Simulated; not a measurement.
# Na2As4In2Sc4, PBE: a self-consistent calculation at fixed positions

Program: an electronic-structure code (development build), plane waves with its own PAW datasets. The cell is a known structure type with other elements put in, then strained and with its atoms displaced. It was generated, and needn't be a real material.

## Input

Lengths are in Å, energies in eV and positions fractional. Keys for the starting density, mixing and convergence are left out.

```yaml
crystal:
  lattice:
    - [0.009317, -0.008207, 6.10457]
    - [6.099081, -0.027138, 0.009301]
    - [3.014245, 7.051318, -3.056884]
  atoms:
    - { symbol: Na, position: [0.237867, 0.022378, 0.984119] }
    - { symbol: Na, position: [0.772709, 0.988386, 0.012142] }
    - { symbol: As, position: [0.607081, 0.608495, 0.209754] }
    - { symbol: As, position: [0.422524, 0.388877, 0.802723] }
    - { symbol: As, position: [0.874763, 0.84838, 0.785037] }
    - { symbol: As, position: [0.0804, 0.183091, 0.217404] }
    - { symbol: In, position: [0.749805, 0.494441, 0.012344] }
    - { symbol: In, position: [0.262721, 0.502152, 0.00142] }
    - { symbol: Sc, position: [0.819077, 0.407877, 0.6398] }
    - { symbol: Sc, position: [0.174277, 0.581618, 0.34704] }
    - { symbol: Sc, position: [0.662966, 0.048712, 0.349235] }
    - { symbol: Sc, position: [0.341871, 0.915998, 0.663817] }
kpoints:
  mp_grid: { grid: [3, 3, 3], shift: [0.5, 0.5, 0.5] }
magnetization:
  spin_polarized: false
scf:
  occupations: { method: methfessel_paxton, width: 0.018 }
  lower_state_search: "off"
hamiltonian:
  pseudopotentials: { kind: paw }
  xc: pbe
basis:
  ecutwfc: 420
```

## Result

- Free energy: -42135.3159 eV per cell, -3511.2763 eV per atom (its zero depends on the PAW datasets)
- Energy extrapolated to zero smearing: -42135.3157 eV per cell
- Valence electrons: 148
- k-points at the start of the run: 14
- Spin: not polarised

Electrons near each atom are the smooth valence density's integral over a sphere (radii in Å: Na 1.40, As 1.40, In 1.40, Sc 1.40). The spheres may overlap, only waves up to 11 Å⁻¹ are summed, and the values aren't ionic charges.

| Atom | Electrons |
|---|---|
| Na 1 | 8.57 |
| Na 2 | 8.68 |
| As 3 | 14.31 |
| As 4 | 14.31 |
| As 5 | 14.14 |
| As 6 | 14.24 |
| In 7 | 12.04 |
| In 8 | 11.85 |
| Sc 9 | 9.31 |
| Sc 10 | 9.33 |
| Sc 11 | 9.32 |
| Sc 12 | 9.33 |

Long-wave Fourier components of the smooth valence density, as its integral over the cell times exp(-iG·r), in electrons:

| h k l | d, Å | Re | Im |
|---|---|---|---|
| 0 0 1 | 7.061 | 30.9 | -1.20 |
| 0 1 0 | 5.617 | -12.0 | -0.90 |
| 1 0 -1 | 5.609 | -1.04 | 3.69 |
| 1 0 0 | 5.598 | -1.93 | 5.31 |
| 0 1 1 | 5.581 | -13.3 | 2.31 |
| 1 1 0 | 4.321 | 4.59 | -0.88 |
| 1 -1 -1 | 4.308 | 3.96 | -1.49 |
| 0 1 -1 | 3.742 | -1.70 | -4.94 |
| 1 0 -2 | 3.732 | -4.61 | -0.02 |
| 1 0 1 | 3.723 | -0.05 | -3.98 |
| 0 1 2 | 3.711 | -2.85 | 1.26 |
| 1 1 -1 | 3.699 | 21.5 | -1.51 |
| 1 -1 0 | 3.685 | 21.9 | 4.43 |
| 1 1 1 | 3.672 | -15.6 | 3.26 |

This state isn't known to be the ground state.
